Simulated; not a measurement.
# Se4Bi4Cl4, a composed functional: a self-consistent calculation at fixed positions

Program: an electronic-structure code (development build), plane waves with its own PAW datasets. The cell is a known structure type with other elements put in, at an estimated volume. It was generated, and needn't be a real material.

## Input

Lengths are in Å, energies in eV and positions fractional. Keys for the starting density, mixing and convergence are left out.

```yaml
crystal:
  lattice:
    - [7.8618, 0.0, 0.0]
    - [0.0, 4.05272, 0.0]
    - [0.0, 0.0, 10.135097]
  atoms:
    - { symbol: Se, position: [0.8214, 0.25, 0.9514] }
    - { symbol: Se, position: [0.6786, 0.75, 0.4514] }
    - { symbol: Se, position: [0.3214, 0.25, 0.5486] }
    - { symbol: Se, position: [0.1786, 0.75, 0.0486] }
    - { symbol: Bi, position: [0.13966, 0.25, 0.8677] }
    - { symbol: Bi, position: [0.36034, 0.75, 0.3677] }
    - { symbol: Bi, position: [0.63966, 0.25, 0.6323] }
    - { symbol: Bi, position: [0.86034, 0.75, 0.1323] }
    - { symbol: Cl, position: [0.5194, 0.25, 0.1927] }
    - { symbol: Cl, position: [0.9806, 0.75, 0.6927] }
    - { symbol: Cl, position: [0.0194, 0.25, 0.3073] }
    - { symbol: Cl, position: [0.4806, 0.75, 0.8073] }
kpoints:
  mp_grid: { grid: [3, 5, 2], shift: [0.0, 0.0, 0.5] }
magnetization:
  spin_polarized: false
scf:
  occupations: { method: gaussian, width: 0.2331 }
  lower_state_search: "off"
hamiltonian:
  pseudopotentials: { kind: paw }
  xc: { exchange: pbe, correlation: lda }
basis:
  ecutwfc: 420
```

## Result

- Free energy: -76406.1158 eV per cell, -6367.1763 eV per atom (its zero depends on the PAW datasets)
- Energy extrapolated to zero smearing: -76406.1158 eV per cell
- Valence electrons: 152
- k-points at the start of the run: 6
- Spin: not polarised

Electrons near each atom are the smooth valence density's integral over a sphere (radii in Å: Se 1.40, Bi 1.40, Cl 1.28). The spheres may overlap, only waves up to 11 Å⁻¹ are summed, and the values aren't ionic charges.

| Atom | Electrons |
|---|---|
| Se 1 | 15.10 |
| Se 2 | 15.10 |
| Se 3 | 15.10 |
| Se 4 | 15.10 |
| Bi 5 | 12.71 |
| Bi 6 | 12.71 |
| Bi 7 | 12.71 |
| Bi 8 | 12.71 |
| Cl 9 | 6.22 |
| Cl 10 | 6.22 |
| Cl 11 | 6.22 |
| Cl 12 | 6.22 |

Long-wave Fourier components of the smooth valence density, as its integral over the cell times exp(-iG·r), in electrons:

| h k l | d, Å | Re | Im |
|---|---|---|---|
| 1 0 1 | 6.212 | 36.9 | 0.00 |
| 1 0 -1 | 6.212 | 36.9 | 0.00 |
| 0 0 2 | 5.067 | 24.2 | 0.00 |
| 1 0 2 | 4.259 | 6.52 | 0.00 |
| 1 0 -2 | 4.259 | -6.52 | 0.00 |
| 2 0 0 | 3.931 | -20.1 | 0.00 |
| 0 1 1 | 3.763 | 25.9 | 0.00 |
| 0 1 -1 | 3.763 | -25.9 | 0.00 |
| 2 0 1 | 3.665 | 11.8 | 0.00 |
| 2 0 -1 | 3.665 | -11.8 | 0.00 |
| 1 1 1 | 3.394 | 22.8 | 0.00 |
| 1 1 -1 | 3.394 | 22.8 | 0.00 |
| 1 -1 1 | 3.394 | -22.8 | 0.00 |
| 1 -1 -1 | 3.394 | -22.8 | 0.00 |

This state isn't known to be the ground state.
